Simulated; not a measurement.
# Rh2H2Er, PBE: a self-consistent calculation at fixed positions

Program: an electronic-structure code (development build), plane waves with its own PAW datasets. The cell is a known structure type with other elements put in, at an estimated volume. It was generated, and needn't be a real material.

## Input

Lengths are in Å, energies in eV and positions fractional. Keys for the starting density, mixing and convergence are left out.

```yaml
crystal:
  lattice:
    - [2.03667095, 3.52761398, 0.0]
    - [-2.03667095, 3.52761398, 0.0]
    - [0.0, 0.0, 4.35687669]
  atoms:
    - { symbol: Rh, position: [0.3333, 0.3334, 0.4656], spin: 0.06 }
    - { symbol: Rh, position: [0.6667, 0.6666, 0.5344], spin: 0.06 }
    - { symbol: H, position: [0.3333, 0.3334, 0.1067] }
    - { symbol: H, position: [0.6667, 0.6666, 0.8933] }
    - { symbol: Er, position: [0.0, 0.0, 0.0], spin: 4.0 }
kpoints:
  mp_grid: { grid: [5, 5, 4], shift: [0.0, 0.0, 0.5] }
magnetization:
  spin_polarized: true
scf:
  occupations: { method: fermi_dirac }
hamiltonian:
  pseudopotentials: { kind: paw }
  xc: pbe
basis:
  ecutwfc: 420
```

## Result

- Free energy: -24925.5432 eV per cell, -4985.1086 eV per atom (its zero depends on the PAW datasets)
- Energy extrapolated to zero smearing: -24925.4329 eV per cell
- Valence electrons: 58
- k-points at the start of the run: 30
- Spin: collinear
- Total spin moment of the cell: about 2.6 μB

Electrons near each atom are the smooth valence density's integral over a sphere (radii in Å: Rh 1.40, H 0.66, Er 1.40). The spheres may overlap, only waves up to 11 Å⁻¹ are summed, and the values aren't ionic charges. The spin moments are the program's own, from other spheres that don't overlap.

| Atom | Electrons | Spin moment, μB |
|---|---|---|
| Rh 1 | 16.76 | 0.00 |
| Rh 2 | 16.76 | 0.00 |
| H 3 | 0.74 | 0.00 |
| H 4 | 0.74 | 0.00 |
| Er 5 | 19.91 | 2.56 |

Long-wave Fourier components of the smooth valence density, as its integral over the cell times exp(-iG·r), in electrons:

| h k l | d, Å | Re | Im |
|---|---|---|---|
| 0 0 1 | 4.357 | -7.63 | 0.00 |
| 0 1 0 | 3.528 | 3.15 | 0.00 |
| 1 0 0 | 3.528 | 3.16 | 0.00 |
| 1 1 0 | 3.528 | 3.16 | 0.00 |
| 0 1 1 | 2.742 | 18.3 | 0.00 |
| 0 1 -1 | 2.742 | 27.1 | 0.00 |
| 1 0 1 | 2.742 | 18.3 | 0.00 |
| 1 0 -1 | 2.742 | 27.1 | 0.00 |
| 1 1 1 | 2.742 | 27.1 | 0.00 |
| 1 1 -1 | 2.742 | 18.3 | 0.00 |
| 0 0 2 | 2.178 | 25.0 | 0.00 |
| 1 2 0 | 2.037 | 24.9 | 0.00 |
| 1 -1 0 | 2.037 | 24.9 | 0.00 |
| 2 1 0 | 2.037 | 24.9 | 0.00 |

This state isn't known to be the ground state. An open f shell has many self-consistent states, and a run often ends in a higher one.
